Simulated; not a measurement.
# Cu2Br6Cs2, PBE +U: a self-consistent calculation at fixed positions

Program: an electronic-structure code (development build), plane waves with its own PAW datasets. The cell is a known structure type with other elements put in, at an estimated volume. It was generated, and needn't be a real material.

## Input

Lengths are in Å, energies in eV and positions fractional. Keys for the starting density, mixing and convergence are left out.

```yaml
crystal:
  lattice:
    - [5.14190273, 0.0, 0.0]
    - [0.0, 5.14190273, 0.0]
    - [0.0, 0.0, 10.28380547]
  atoms:
    - { symbol: Cu, position: [0.0, 0.0, 0.0], spin: 1.0 }
    - { symbol: Cu, position: [0.0, 0.0, 0.5], spin: 1.0 }
    - { symbol: Br, position: [0.5, 0.0, 0.0] }
    - { symbol: Br, position: [0.5, 0.0, 0.5] }
    - { symbol: Br, position: [0.0, 0.5, 0.0] }
    - { symbol: Br, position: [0.0, 0.5, 0.5] }
    - { symbol: Br, position: [0.0, 0.0, 0.25] }
    - { symbol: Br, position: [0.0, 0.0, 0.75] }
    - { symbol: Cs, position: [0.5, 0.5, 0.25] }
    - { symbol: Cs, position: [0.5, 0.5, 0.75] }
kpoints:
  mp_grid: { grid: [4, 4, 2], shift: [0.5, 0.5, 0.5] }
magnetization:
  spin_polarized: true
scf:
  occupations: { method: fermi_dirac }
hamiltonian:
  pseudopotentials: { kind: paw }
  xc: pbe
  hubbard:
    sites: [{ species: Cu, l: d, u_eff: 5.56 }]
    projectors: all-electron-ortho-atomic
basis:
  ecutwfc: 420
```

## Result

- Free energy: -41298.2296 eV per cell, -4129.8230 eV per atom (its zero depends on the PAW datasets)
- Energy extrapolated to zero smearing: -41298.1606 eV per cell
- Valence electrons: 98
- k-points at the start of the run: 3
- Spin: collinear, with every site's spin moment under 0.01 μB

Electrons near each atom are the smooth valence density's integral over a sphere (radii in Å: Cu 1.40, Br 1.40, Cs 1.40). The spheres may overlap, only waves up to 11 Å⁻¹ are summed, and the values aren't ionic charges.

| Atom | Electrons |
|---|---|
| Cu 1 | 18.38 |
| Cu 2 | 18.38 |
| Br 3 | 6.11 |
| Br 4 | 6.11 |
| Br 5 | 6.11 |
| Br 6 | 6.11 |
| Br 7 | 6.11 |
| Br 8 | 6.11 |
| Cs 9 | 6.67 |
| Cs 10 | 6.67 |

Long-wave Fourier components of the smooth valence density, as the integral over the cell of the density times exp(-iG·r), in electrons:

| h k l | d, Å | Re | Im |
|---|---|---|---|
| 0 0 2 | 5.142 | 32.6 | 0.00 |
| 0 1 0 | 5.142 | 32.6 | 0.00 |
| 1 0 0 | 5.142 | 32.6 | 0.00 |
| 0 1 2 | 3.636 | 31.8 | 0.00 |
| 0 1 -2 | 3.636 | 31.8 | 0.00 |
| 1 0 2 | 3.636 | 31.8 | 0.00 |
| 1 0 -2 | 3.636 | 31.8 | 0.00 |
| 1 1 0 | 3.636 | 31.8 | 0.00 |
| 1 -1 0 | 3.636 | 31.8 | 0.00 |
| 1 1 2 | 2.969 | 6.34 | 0.00 |
| 1 1 -2 | 2.969 | 6.34 | 0.00 |
| 1 -1 2 | 2.969 | 6.34 | 0.00 |
| 1 -1 -2 | 2.969 | 6.34 | 0.00 |
| 0 0 4 | 2.571 | 43.0 | 0.00 |

This state isn't known to be the ground state.
